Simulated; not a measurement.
# Ga4Br4Te4, BLYP: a self-consistent calculation at fixed positions

Program: an electronic-structure code (development build), plane waves with its own PAW datasets. The cell is a known structure type with other elements put in, at an estimated volume, with no exact symmetry. It was generated, and needn't be a real material.

## Input

Lengths are in Å, energies in eV and positions fractional. Keys for the starting density, mixing and convergence are left out.

```yaml
crystal:
  lattice:
    - [6.06059476, 0.00346263, -0.11994856]
    - [0.00855925, 14.65743362, 0.21156767]
    - [-0.08366907, 0.05969993, 4.22953892]
  atoms:
    - { symbol: Ga, position: [0.0215, 0.315674, 0.015568] }
    - { symbol: Ga, position: [0.988506, 0.685447, 0.979991] }
    - { symbol: Ga, position: [0.530324, 0.189138, 0.490789] }
    - { symbol: Ga, position: [0.482107, 0.815981, 0.519082] }
    - { symbol: Br, position: [0.273509, 0.427761, 0.997196] }
    - { symbol: Br, position: [0.741374, 0.568708, 0.98181] }
    - { symbol: Br, position: [0.76084, 0.073728, 0.492728] }
    - { symbol: Br, position: [0.237751, 0.927748, 0.499102] }
    - { symbol: Te, position: [0.240148, 0.154174, 0.9843] }
    - { symbol: Te, position: [0.752581, 0.849349, 0.002937] }
    - { symbol: Te, position: [0.739519, 0.346411, 0.503316] }
    - { symbol: Te, position: [0.258942, 0.655641, 0.526983] }
kpoints:
  mp_grid: { grid: [3, 2, 4], shift: [0.0, 0.5, 0.0] }
magnetization:
  spin_polarized: false
scf:
  occupations: { method: fermi_dirac }
  lower_state_search: "off"
hamiltonian:
  pseudopotentials: { kind: paw }
  xc: blyp
basis:
  ecutwfc: 420
```

## Result

- Free energy: -54345.6458 eV per cell, -4528.8038 eV per atom (its zero depends on the PAW datasets)
- Energy extrapolated to zero smearing: -54345.6457 eV per cell
- Valence electrons: 144
- k-points at the start of the run: 12
- Spin: not polarised

Electrons near each atom are the smooth valence density's integral over a sphere (radii in Å: Ga 1.40, Br 1.40, Te 1.40). The spheres may overlap, only waves up to 11 Å⁻¹ are summed, and the values aren't ionic charges.

| Atom | Electrons |
|---|---|
| Ga 1 | 12.08 |
| Ga 2 | 12.06 |
| Ga 3 | 12.15 |
| Ga 4 | 12.16 |
| Br 5 | 6.16 |
| Br 6 | 6.13 |
| Br 7 | 6.20 |
| Br 8 | 6.19 |
| Te 9 | 14.08 |
| Te 10 | 14.10 |
| Te 11 | 14.12 |
| Te 12 | 14.12 |

Long-wave Fourier components of the smooth valence density, as its integral over the cell times exp(-iG·r), in electrons:

| h k l | d, Å | Re | Im |
|---|---|---|---|
| 0 1 0 | 14.653 | 0.01 | -0.41 |
| 0 2 0 | 7.327 | -38.1 | 1.09 |
| 1 0 0 | 6.057 | -0.78 | 0.22 |
| 1 1 0 | 5.602 | -13.1 | 0.52 |
| 1 -1 0 | 5.594 | -15.8 | 0.61 |
| 0 3 0 | 4.884 | 0.03 | 1.00 |
| 1 2 0 | 4.673 | -27.2 | -0.77 |
| 1 -2 0 | 4.664 | 27.6 | 2.23 |
| 0 0 1 | 4.226 | 0.05 | 4.50 |
| 0 1 1 | 4.091 | -9.64 | -1.20 |
| 0 1 -1 | 4.030 | -0.81 | 1.31 |
| 1 3 0 | 3.806 | 34.2 | -2.27 |
| 1 -3 0 | 3.798 | 36.6 | -0.83 |
| 0 2 1 | 3.707 | 4.22 | -1.65 |

This state isn't known to be the ground state.
